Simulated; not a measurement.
# OsO2K2Al4, PBE: a self-consistent calculation at fixed positions

Program: an electronic-structure code (development build), plane waves with its own PAW datasets. The cell is a known structure type with other elements put in, then strained and with its atoms displaced. It was generated, and needn't be a real material.

## Input

Lengths are in Å, energies in eV and positions fractional. Keys for the starting density, mixing and convergence are left out.

```yaml
crystal:
  lattice:
    - [-3.327055, 3.304374, 4.111017]
    - [3.310105, -3.327871, 4.116247]
    - [3.335028, 3.335844, -4.129788]
  atoms:
    - { symbol: Os, position: [0.988497, 0.002556, 0.984027] }
    - { symbol: O, position: [0.208035, 0.209084, 0.016343] }
    - { symbol: O, position: [0.791812, 0.783216, 0.001186] }
    - { symbol: K, position: [0.742512, 0.257348, 0.512808] }
    - { symbol: K, position: [0.262578, 0.757422, 0.500803] }
    - { symbol: Al, position: [0.226479, 0.21875, 0.458097] }
    - { symbol: Al, position: [0.226058, 0.770456, 0.997803] }
    - { symbol: Al, position: [0.774099, 0.790226, 0.552404] }
    - { symbol: Al, position: [0.769052, 0.218353, 0.993617] }
kpoints:
  mp_grid: { grid: [4, 4, 4], shift: [0.0, 0.0, 0.0] }
magnetization:
  spin_polarized: false
scf:
  occupations: { method: fermi_dirac }
  lower_state_search: "off"
hamiltonian:
  pseudopotentials: { kind: paw }
  xc: pbe
basis:
  ecutwfc: 420
```

## Result

- Free energy: -17730.4937 eV per cell, -1970.0549 eV per atom (its zero depends on the PAW datasets)
- Energy extrapolated to zero smearing: -17730.3776 eV per cell
- Valence electrons: 58
- k-points at the start of the run: 36
- Spin: not polarised

Electrons near each atom are the smooth valence density's integral over a sphere (radii in Å: Os 1.40, O 0.95, K 1.40, Al 1.40). The spheres may overlap, only waves up to 11 Å⁻¹ are summed, and the values aren't ionic charges.

| Atom | Electrons |
|---|---|
| Os 1 | 17.24 |
| O 2 | 5.87 |
| O 3 | 5.64 |
| K 4 | 7.98 |
| K 5 | 7.98 |
| Al 6 | 2.20 |
| Al 7 | 2.25 |
| Al 8 | 2.72 |
| Al 9 | 2.67 |

Long-wave Fourier components of the smooth valence density, as its integral over the cell times exp(-iG·r), in electrons:

| h k l | d, Å | Re | Im |
|---|---|---|---|
| 0 1 -1 | 5.181 | 16.0 | -1.27 |
| 1 0 -1 | 5.180 | 18.7 | -0.09 |
| 0 1 0 | 5.159 | 16.8 | -0.09 |
| 1 0 0 | 5.153 | 15.8 | 1.08 |
| 0 0 1 | 4.703 | 9.71 | 1.46 |
| 1 -1 0 | 4.691 | 9.78 | 0.60 |
| 1 1 -1 | 4.114 | -4.48 | -0.86 |
| 1 -1 -1 | 3.322 | 27.8 | 0.94 |
| 1 -1 1 | 3.320 | 27.5 | 1.07 |
| 1 1 -2 | 3.107 | 12.2 | -2.27 |
| 0 2 -1 | 3.095 | 11.9 | -2.71 |
| 2 0 -1 | 3.091 | 12.0 | 0.22 |
| 1 1 0 | 3.086 | 11.8 | -0.10 |
| 1 0 -2 | 2.803 | 9.72 | -0.89 |

This state isn't known to be the ground state.
